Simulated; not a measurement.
# NaPb3, r2SCAN: a self-consistent calculation at fixed positions

Program: an electronic-structure code (development build), plane waves with its own PAW datasets. The cell is strained, with displaced atoms. It was generated, and needn't be a real material.

## Input

Lengths are in Å, energies in eV and positions fractional. Keys for the starting density, mixing and convergence are left out.

```yaml
crystal:
  lattice:
    - [4.894245, -0.133021, -0.053256]
    - [-0.133021, 5.073778, 0.00025]
    - [-0.053256, 0.00025, 4.859449]
  atoms:
    - { symbol: Na, position: [0.044014, 0.944334, 0.919239] }
    - { symbol: Pb, position: [0.995067, 0.345601, 0.469803] }
    - { symbol: Pb, position: [0.546417, 0.01169, 0.59713] }
    - { symbol: Pb, position: [0.664869, 0.498554, 0.834372] }
kpoints:
  mp_grid: { grid: [4, 4, 4], shift: [0.0, 0.0, 0.0] }
magnetization:
  spin_polarized: false
scf:
  occupations: { method: methfessel_paxton, width: 0.0219 }
  lower_state_search: "off"
hamiltonian:
  pseudopotentials: { kind: paw }
  xc: r2scan
basis:
  ecutwfc: 500
```

## Result

- Free energy: -37249.0946 eV per cell, -9312.2736 eV per atom (its zero depends on the PAW datasets)
- Energy extrapolated to zero smearing: -37249.0945 eV per cell
- Valence electrons: 51
- k-points at the start of the run: 36
- Spin: not polarised

Electrons near each atom are the smooth valence density's integral over a sphere (radii in Å: Na 1.40, Pb 1.40). The spheres may overlap, only waves up to 11 Å⁻¹ are summed, and the values aren't ionic charges.

| Atom | Electrons |
|---|---|
| Na 1 | 8.36 |
| Pb 2 | 12.22 |
| Pb 3 | 12.22 |
| Pb 4 | 12.27 |

Long-wave Fourier components of the smooth valence density, as the integral over the cell of the density times exp(-iG·r), in electrons:

| h k l | d, Å | Re | Im |
|---|---|---|---|
| 0 1 0 | 5.068 | 1.08 | -7.27 |
| 1 0 0 | 4.888 | 2.39 | 10.5 |
| 0 0 1 | 4.859 | -7.15 | 17.1 |
| 1 -1 0 | 3.616 | -3.69 | -2.71 |
| 0 1 -1 | 3.509 | 1.15 | 7.94 |
| 0 1 1 | 3.506 | -3.09 | 11.2 |
| 1 0 -1 | 3.484 | 8.72 | 6.68 |
| 1 1 0 | 3.428 | -1.27 | -10.9 |
| 1 0 1 | 3.409 | -4.76 | -6.88 |
| 1 -1 -1 | 2.923 | 8.99 | -16.0 |
| 1 -1 1 | 2.879 | 23.8 | -11.0 |
| 1 1 -1 | 2.822 | 14.1 | -2.08 |
| 1 1 1 | 2.780 | 18.6 | 4.30 |
| 0 2 0 | 2.534 | 14.7 | 8.87 |

This state isn't known to be the ground state.
